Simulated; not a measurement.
# RbCo, a composed functional: a self-consistent calculation at fixed positions

Program: an electronic-structure code (development build), plane waves with its own PAW datasets. The cell is a known structure type with other elements put in, at an estimated volume. It was generated, and needn't be a real material.

## Input

Lengths are in Å, energies in eV and positions fractional. Keys for the starting density, mixing and convergence are left out.

```yaml
crystal:
  lattice:
    - [4.513069, 0.0, 0.0]
    - [0.0, 4.513069, 0.0]
    - [0.0, 0.0, 4.513069]
  atoms:
    - { symbol: Rb, position: [0.0, 0.0, 0.0] }
    - { symbol: Co, position: [0.5, 0.5, 0.5] }
kpoints:
  mp_grid: { grid: [4, 4, 4], shift: [0.0, 0.0, 0.0] }
magnetization:
  spin_polarized: false
scf:
  occupations: { method: gaussian, width: 0.0572 }
  lower_state_search: "off"
hamiltonian:
  pseudopotentials: { kind: paw }
  xc: { exchange: r2scan, correlation: pbesol }
basis:
  ecutwfc: 500
```

## Result

- Free energy: -8415.6388 eV per cell, -4207.8194 eV per atom (its zero depends on the PAW datasets)
- Energy extrapolated to zero smearing: -8415.6274 eV per cell
- Valence electrons: 26
- k-points at the start of the run: 10
- Spin: not polarised

Electrons near each atom are the smooth valence density's integral over a sphere (radii in Å: Rb 1.40, Co 1.39). The spheres may overlap, only waves up to 11 Å⁻¹ are summed, and the values aren't ionic charges.

| Atom | Electrons |
|---|---|
| Rb 1 | 7.46 |
| Co 2 | 15.93 |

Long-wave Fourier components of the smooth valence density, as its integral over the cell times exp(-iG·r), in electrons:

| h k l | d, Å | Re | Im |
|---|---|---|---|
| 0 0 1 | 4.513 | -8.70 | 0.00 |
| 0 1 0 | 4.513 | -8.70 | 0.00 |
| 1 0 0 | 4.513 | -8.70 | 0.00 |
| 0 1 1 | 3.191 | 17.5 | 0.00 |
| 0 1 -1 | 3.191 | 17.5 | 0.00 |
| 1 0 1 | 3.191 | 17.5 | 0.00 |
| 1 0 -1 | 3.191 | 17.5 | 0.00 |
| 1 1 0 | 3.191 | 17.5 | 0.00 |
| 1 -1 0 | 3.191 | 17.5 | 0.00 |
| 1 1 1 | 2.606 | -8.22 | 0.00 |
| 1 1 -1 | 2.606 | -8.22 | 0.00 |
| 1 -1 1 | 2.606 | -8.22 | 0.00 |
| 1 -1 -1 | 2.606 | -8.22 | 0.00 |
| 0 0 2 | 2.256 | 13.1 | 0.00 |

This state isn't known to be the ground state.
